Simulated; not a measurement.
# Sb3Lu, a composed functional: a self-consistent calculation at fixed positions

Program: an electronic-structure code (development build), plane waves with its own PAW datasets. The cell is a known structure type with other elements put in, then strained and with its atoms displaced. It was generated, and needn't be a real material.

## Input

Lengths are in Å, energies in eV and positions fractional. Keys for the starting density, mixing and convergence are left out.

```yaml
crystal:
  lattice:
    - [-3.090002, 3.033582, 3.102096]
    - [3.078047, -3.032379, 3.088938]
    - [3.110672, 3.05305, -3.100893]
  atoms:
    - { symbol: Sb, position: [0.921414, 0.458046, 0.540134] }
    - { symbol: Sb, position: [0.504192, 0.021474, 0.465849] }
    - { symbol: Sb, position: [0.505234, 0.525829, 0.024481] }
    - { symbol: Lu, position: [0.10916, 0.033765, 0.043012] }
kpoints:
  mp_grid: { grid: [3, 3, 3], shift: [0, 0, 0] }
magnetization:
  spin_polarized: false
scf:
  occupations: { method: fermi_dirac }
hamiltonian:
  pseudopotentials: { kind: paw }
  xc: { exchange: pbe, correlation: pbe, exx: { coeff: 0.123 } }
basis:
  ecutwfc: 420
```

## Result

The hybrid ran on the mesh above. Its free energy and density were then corrected to a 4×4×4 mesh, by adding the change that a PBE run showed between the two meshes.

- Free energy: -34188.8483 eV per cell, -8547.2121 eV per atom (its zero depends on the PAW datasets)
- Valence electrons: 70
- k-points at the start of the run: 14
- Spin: not polarised

Electrons near each atom are the smooth valence density's integral over a sphere (radii in Å: Sb 1.40, Lu 1.40). The spheres may overlap, only waves up to 11 Å⁻¹ are summed, and the values aren't ionic charges.

| Atom | Electrons |
|---|---|
| Sb 1 | 13.33 |
| Sb 2 | 13.49 |
| Sb 3 | 13.15 |
| Lu 4 | 22.97 |

Long-wave Fourier components of the smooth valence density, as its integral over the cell times exp(-iG·r), in electrons:

| h k l | d, Å | Re | Im |
|---|---|---|---|
| 1 0 -1 | 4.385 | 10.1 | -20.0 |
| 0 1 0 | 4.368 | 8.95 | -6.91 |
| 0 0 1 | 4.354 | 8.68 | -6.78 |
| 1 0 0 | 4.341 | 3.01 | -6.85 |
| 0 1 -1 | 4.339 | 8.14 | 10.8 |
| 1 -1 0 | 4.325 | 6.97 | -11.7 |
| 1 1 -1 | 3.095 | 36.6 | -6.20 |
| 1 -1 -1 | 3.094 | 43.1 | 2.21 |
| 1 -1 1 | 3.043 | 39.2 | -9.26 |
| 1 0 -2 | 2.528 | 5.16 | 5.36 |
| 1 1 -2 | 2.526 | 13.2 | -7.49 |
| 0 1 1 | 2.522 | 6.22 | -5.35 |
| 2 0 -1 | 2.521 | 4.54 | -18.3 |
| 1 1 0 | 2.520 | 3.79 | -17.4 |

This state isn't known to be the ground state.
